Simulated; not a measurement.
# La3Ba3Tl3, a composed functional: a self-consistent calculation at fixed positions

Program: an electronic-structure code (development build), plane waves with its own PAW datasets. The cell is a known structure type with other elements put in, at an estimated volume. It was generated, and needn't be a real material.

## Input

Lengths are in Å, energies in eV and positions fractional. Keys for the starting density, mixing and convergence are left out.

```yaml
crystal:
  lattice:
    - [8.533339, 0.0, 0.0]
    - [-4.266669, 7.390092, 0.0]
    - [0.0, 0.0, 5.218956]
  atoms:
    - { symbol: La, position: [0.42374, 0.0, 0.0] }
    - { symbol: La, position: [0.57626, 0.57626, 0.0] }
    - { symbol: La, position: [0.0, 0.42374, 0.0] }
    - { symbol: Ba, position: [0.7552, 0.0, 0.5] }
    - { symbol: Ba, position: [0.2448, 0.2448, 0.5] }
    - { symbol: Ba, position: [0.0, 0.7552, 0.5] }
    - { symbol: Tl, position: [0.0, 0.0, 0.0] }
    - { symbol: Tl, position: [0.6667, 0.3333, 0.5] }
    - { symbol: Tl, position: [0.3333, 0.6667, 0.5] }
kpoints:
  mp_grid: { grid: [3, 3, 4], shift: [0.0, 0.0, 0.0] }
magnetization:
  spin_polarized: false
scf:
  occupations: { method: fermi_dirac, width: 0.0448 }
  lower_state_search: "off"
hamiltonian:
  pseudopotentials: { kind: paw }
  xc: { exchange: b88, correlation: lyp }
basis:
  ecutwfc: 420
```

## Result

- Free energy: -71128.5307 eV per cell, -7903.1701 eV per atom (its zero depends on the PAW datasets)
- Energy extrapolated to zero smearing: -71128.4936 eV per cell
- Valence electrons: 102
- k-points at the start of the run: 12
- Spin: not polarised

Electrons near each atom are the smooth valence density's integral over a sphere (radii in Å: La 1.40, Ba 1.40, Tl 1.40). The spheres may overlap, only waves up to 11 Å⁻¹ are summed, and the values aren't ionic charges.

| Atom | Electrons |
|---|---|
| La 1 | 8.16 |
| La 2 | 8.16 |
| La 3 | 8.16 |
| Ba 4 | 7.48 |
| Ba 5 | 7.48 |
| Ba 6 | 7.48 |
| Tl 7 | 11.50 |
| Tl 8 | 11.44 |
| Tl 9 | 11.44 |

Long-wave Fourier components of the smooth valence density, as its integral over the cell times exp(-iG·r), in electrons:

| h k l | d, Å | Re | Im |
|---|---|---|---|
| 0 1 0 | 7.390 | 1.62 | 0.00 |
| 1 0 0 | 7.390 | 1.62 | 0.00 |
| 1 -1 0 | 7.390 | 1.61 | 0.00 |
| 0 0 1 | 5.219 | -8.14 | 0.00 |
| 1 1 0 | 4.267 | 15.6 | -0.19 |
| 2 -1 0 | 4.267 | 15.6 | 0.19 |
| 1 -2 0 | 4.267 | 15.6 | -0.19 |
| 0 1 1 | 4.263 | 8.00 | 0.00 |
| 0 1 -1 | 4.263 | 8.00 | 0.00 |
| 1 0 1 | 4.263 | 8.00 | 0.00 |
| 1 0 -1 | 4.263 | 8.00 | 0.00 |
| 1 -1 1 | 4.263 | 8.01 | 0.00 |
| 1 -1 -1 | 4.263 | 8.01 | 0.00 |
| 0 2 0 | 3.695 | 6.88 | 0.00 |

This state isn't known to be the ground state.
